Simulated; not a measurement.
# AsLa, a composed functional: a self-consistent calculation at fixed positions

Program: an electronic-structure code (development build), plane waves with its own PAW datasets. The cell is a known structure type with other elements put in, at an estimated volume. It was generated, and needn't be a real material.

## Input

Lengths are in Å, energies in eV and positions fractional. Keys for the starting density, mixing and convergence are left out.

```yaml
crystal:
  lattice:
    - [0.0, 3.01566, 3.01566]
    - [3.01566, 0.0, 3.01566]
    - [3.01566, 3.01566, 0.0]
  atoms:
    - { symbol: As, position: [0.5, 0.5, 0.5] }
    - { symbol: La, position: [0.0, 0.0, 0.0] }
kpoints:
  mp_grid: { grid: [3, 3, 3], shift: [0, 0, 0] }
magnetization:
  spin_polarized: false
scf:
  occupations: { method: fermi_dirac }
hamiltonian:
  pseudopotentials: { kind: paw }
  xc:
    exchange: hjs_pbesol
    correlation: pbesol
    exx: { coeff: 0.199, omega: 0.208 }
basis:
  ecutwfc: 420
```

## Result

The hybrid ran on the mesh above. Its free energy and density were then corrected to a 5×5×5 mesh, by adding the change that a PBEsol run showed between the two meshes.

- Free energy: -11010.6392 eV per cell, -5505.3196 eV per atom (its zero depends on the PAW datasets)
- Valence electrons: 26
- k-points at the start of the run: 4
- Spin: not polarised

Electrons near each atom are the smooth valence density's integral over a sphere (radii in Å: As 1.40, La 1.40). The spheres may overlap, only waves up to 11 Å⁻¹ are summed, and the values aren't ionic charges.

| Atom | Electrons |
|---|---|
| As 1 | 14.27 |
| La 2 | 8.18 |

Long-wave Fourier components of the smooth valence density, as its integral over the cell times exp(-iG·r), in electrons:

| h k l | d, Å | Re | Im |
|---|---|---|---|
| 1 1 1 | 3.482 | -6.14 | 0.00 |
| 0 0 1 | 3.482 | -6.14 | 0.00 |
| 0 1 0 | 3.482 | -6.14 | 0.00 |
| 1 0 0 | 3.482 | -6.14 | 0.00 |
| 0 1 1 | 3.016 | 14.2 | 0.00 |
| 1 0 1 | 3.016 | 14.2 | 0.00 |
| 1 1 0 | 3.016 | 14.2 | 0.00 |
| 0 1 -1 | 2.132 | 9.35 | 0.00 |
| 1 0 -1 | 2.132 | 9.35 | 0.00 |
| 1 1 2 | 2.132 | 9.35 | 0.00 |
| 1 2 1 | 2.132 | 9.35 | 0.00 |
| 1 -1 0 | 2.132 | 9.35 | 0.00 |
| 2 1 1 | 2.132 | 9.35 | 0.00 |
| 1 2 2 | 1.819 | -5.43 | 0.00 |

This state isn't known to be the ground state.
